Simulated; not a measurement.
# Yb2P2Se2, a composed functional: a self-consistent calculation at fixed positions

Program: an electronic-structure code (development build), plane waves with its own PAW datasets. The cell is a known structure type with other elements put in, then strained and with its atoms displaced. It was generated, and needn't be a real material.

## Input

Lengths are in Å, energies in eV and positions fractional. Keys for the starting density, mixing and convergence are left out.

```yaml
crystal:
  lattice:
    - [0.161761, 0.022583, 5.158605]
    - [3.565767, 0.124672, 0.116162]
    - [1.924015, 6.590952, -2.492342]
  atoms:
    - { symbol: Yb, position: [0.628977, 0.883102, 0.243923] }
    - { symbol: Yb, position: [0.377833, 0.103086, 0.768338] }
    - { symbol: P, position: [0.209699, 0.516248, 0.994777] }
    - { symbol: P, position: [0.784699, 0.485773, 0.010453] }
    - { symbol: Se, position: [0.223352, 0.775703, 0.435832] }
    - { symbol: Se, position: [0.774379, 0.207859, 0.571876] }
kpoints:
  mp_grid: { grid: [2, 3, 2], shift: [0, 0, 0] }
magnetization:
  spin_polarized: false
scf:
  occupations: { method: fermi_dirac }
hamiltonian:
  pseudopotentials: { kind: paw }
  xc: { preset: r2scan0, exx: 0.296 }
basis:
  ecutwfc: 500
```

## Result

The hybrid ran on the mesh above. Its free energy and density were then corrected to a 4×5×3 mesh, by adding the change that an r2SCAN run showed between the two meshes.

- Free energy: -40074.0000 eV per cell, -6679.0000 eV per atom (its zero depends on the PAW datasets)
- Valence electrons: 90
- k-points at the start of the run: 8
- Spin: not polarised

Electrons near each atom are the smooth valence density's integral over a sphere (radii in Å: Yb 1.40, P 1.39, Se 1.40). The spheres may overlap, only waves up to 11 Å⁻¹ are summed, and the values aren't ionic charges.

| Atom | Electrons |
|---|---|
| Yb 1 | 22.29 |
| Yb 2 | 22.31 |
| P 3 | 4.54 |
| P 4 | 4.58 |
| Se 5 | 15.01 |
| Se 6 | 15.02 |

Long-wave Fourier components of the smooth valence density, as its integral over the cell times exp(-iG·r), in electrons:

| h k l | d, Å | Re | Im |
|---|---|---|---|
| 0 0 1 | 6.528 | -15.2 | 0.39 |
| 1 0 0 | 4.800 | -22.6 | 0.68 |
| 1 0 -1 | 4.782 | -22.4 | -0.24 |
| 0 1 1 | 3.490 | 25.3 | 0.36 |
| 0 1 0 | 3.371 | 27.7 | 1.47 |
| 1 0 1 | 3.333 | 11.1 | -1.16 |
| 1 0 -2 | 3.315 | 6.22 | 0.35 |
| 0 0 2 | 3.264 | -14.9 | 1.77 |
| 1 1 0 | 3.016 | -11.6 | 0.53 |
| 0 1 2 | 2.850 | -36.8 | 0.81 |
| 1 -1 -1 | 2.842 | -11.7 | 0.36 |
| 1 1 1 | 2.804 | -19.2 | -0.70 |
| 1 1 -1 | 2.676 | -23.2 | -1.83 |
| 0 1 -1 | 2.665 | -31.9 | -2.34 |

This state isn't known to be the ground state.
